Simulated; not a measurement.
# SbC2N2S2, revPBE with spin-orbit coupling: a self-consistent calculation at fixed positions

Program: an electronic-structure code (development build), plane waves with its own PAW datasets. The cell is a known structure type with other elements put in, at an estimated volume. It was generated, and needn't be a real material.

## Input

Lengths are in Å, energies in eV and positions fractional. Keys for the starting density, mixing and convergence are left out.

```yaml
crystal:
  lattice:
    - [4.180264, 0.0, 0.0]
    - [1.772595, 5.537348, 0.0]
    - [0.556431, 1.179677, 6.344544]
  atoms:
    - { symbol: Sb, position: [0.0, 0.0, 0.0] }
    - { symbol: C, position: [0.22451, 0.51547, 0.78756] }
    - { symbol: C, position: [0.77549, 0.48453, 0.21244] }
    - { symbol: "N", position: [0.84415, 0.28463, 0.15861] }
    - { symbol: "N", position: [0.15585, 0.71537, 0.84139] }
    - { symbol: S, position: [0.32667, 0.22294, 0.71543] }
    - { symbol: S, position: [0.67333, 0.77706, 0.28457] }
kpoints:
  mp_grid: { grid: [5, 4, 3], shift: [0.0, 0.0, 0.0] }
magnetization:
  noncollinear: true
  spin_orbit: true
scf:
  occupations: { method: fermi_dirac, width: 0.0655 }
hamiltonian:
  pseudopotentials: { kind: paw_fr }
  xc: revpbe
basis:
  ecutwfc: 420
```

## Result

- Free energy: -9571.7800 eV per cell, -1367.3971 eV per atom (its zero depends on the PAW datasets)
- Energy extrapolated to zero smearing: -9571.7733 eV per cell
- Valence electrons: 45
- k-points at the start of the run: 31
- Spin: spinor wavefunctions, with every site's spin moment under 0.01 μB

Electrons near each atom are the smooth valence density's integral over a sphere (radii in Å: Sb 1.40, C 1.06, N 1.02, S 1.32). The spheres may overlap, only waves up to 11 Å⁻¹ are summed, and the values aren't ionic charges.

| Atom | Electrons |
|---|---|
| Sb 1 | 13.35 |
| C 2 | 4.47 |
| C 3 | 4.47 |
| N 4 | 5.32 |
| N 5 | 5.32 |
| S 6 | 5.44 |
| S 7 | 5.44 |

Long-wave Fourier components of the smooth valence density, as its integral over the cell times exp(-iG·r), in electrons:

| h k l | d, Å | Re | Im |
|---|---|---|---|
| 0 0 1 | 6.345 | 17.4 | 0.00 |
| 0 1 0 | 5.444 | 5.44 | 0.00 |
| 0 1 1 | 4.564 | 9.41 | 0.00 |
| 1 0 0 | 3.980 | 12.7 | 0.00 |
| 0 1 -1 | 3.802 | 8.16 | 0.00 |
| 1 1 0 | 3.789 | 8.85 | 0.00 |
| 1 1 1 | 3.496 | 2.47 | 0.00 |
| 1 0 1 | 3.413 | 27.8 | 0.00 |
| 1 0 -1 | 3.331 | -2.38 | 0.00 |
| 0 0 2 | 3.172 | -2.82 | 0.00 |
| 1 1 -1 | 3.054 | 22.7 | 0.00 |
| 0 1 2 | 2.989 | 4.28 | 0.00 |
| 1 -1 0 | 2.839 | 5.08 | 0.00 |
| 0 2 0 | 2.722 | 2.06 | 0.00 |

This state isn't known to be the ground state.
